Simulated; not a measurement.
# Rb2H2Re5, r2SCAN: a self-consistent calculation at fixed positions

Program: an electronic-structure code (development build), plane waves with its own PAW datasets. The cell is a known structure type with other elements put in, at an estimated volume. It was generated, and needn't be a real material.

## Input

Lengths are in Å, energies in eV and positions fractional. Keys for the starting density, mixing and convergence are left out.

```yaml
crystal:
  lattice:
    - [0.0, 4.00181936, 0.0]
    - [5.94117987, -2.00090968, 0.0]
    - [1.31293792, 0.0, -7.22604051]
  atoms:
    - { symbol: Rb, position: [0.59888, 0.19776, 0.15134] }
    - { symbol: Rb, position: [0.40112, 0.80224, 0.84866] }
    - { symbol: H, position: [0.85256, 0.70512, 0.41163] }
    - { symbol: H, position: [0.14744, 0.29488, 0.58837] }
    - { symbol: Re, position: [0.678, 0.356, 0.5214] }
    - { symbol: Re, position: [0.322, 0.644, 0.4786] }
    - { symbol: Re, position: [0.0, 0.0, 0.5] }
    - { symbol: Re, position: [0.8763, 0.7526, 0.1645] }
    - { symbol: Re, position: [0.1237, 0.2474, 0.8355] }
kpoints:
  mp_grid: { grid: [5, 3, 3], shift: [0.5, 0.0, 0.5] }
magnetization:
  spin_polarized: false
scf:
  occupations: { method: fermi_dirac }
  lower_state_search: "off"
hamiltonian:
  pseudopotentials: { kind: paw }
  xc: r2scan
basis:
  ecutwfc: 500
```

## Result

- Free energy: -60973.2038 eV per cell, -6774.8004 eV per atom (its zero depends on the PAW datasets)
- Energy extrapolated to zero smearing: -60973.0020 eV per cell
- Valence electrons: 95
- k-points at the start of the run: 23
- Spin: not polarised

Electrons near each atom are the smooth valence density's integral over a sphere (radii in Å: Rb 1.40, H 0.66, Re 1.40). The spheres may overlap, only waves up to 11 Å⁻¹ are summed, and the values aren't ionic charges.

| Atom | Electrons |
|---|---|
| Rb 1 | 7.63 |
| Rb 2 | 7.63 |
| H 3 | 0.73 |
| H 4 | 0.73 |
| Re 5 | 13.51 |
| Re 6 | 13.51 |
| Re 7 | 13.36 |
| Re 8 | 13.37 |
| Re 9 | 13.37 |

Long-wave Fourier components of the smooth valence density, as its integral over the cell times exp(-iG·r), in electrons:

| h k l | d, Å | Re | Im |
|---|---|---|---|
| 0 0 1 | 7.226 | -18.9 | 0.00 |
| 0 1 0 | 5.846 | 1.61 | 0.00 |
| 0 1 1 | 5.003 | 19.5 | 0.00 |
| 0 1 -1 | 4.193 | -7.59 | 0.00 |
| 1 0 0 | 3.786 | 7.95 | 0.00 |
| 1 -1 0 | 3.786 | 7.95 | 0.00 |
| 0 0 2 | 3.613 | 16.0 | 0.00 |
| 1 0 1 | 3.437 | 14.4 | 0.00 |
| 1 -1 -1 | 3.437 | 14.4 | 0.00 |
| 0 1 2 | 3.353 | -0.33 | 0.00 |
| 1 0 -1 | 3.277 | -13.2 | 0.00 |
| 1 -1 1 | 3.277 | -13.2 | 0.00 |
| 0 2 0 | 2.923 | -18.7 | 0.00 |
| 0 2 1 | 2.895 | -20.8 | 0.00 |

This state isn't known to be the ground state.
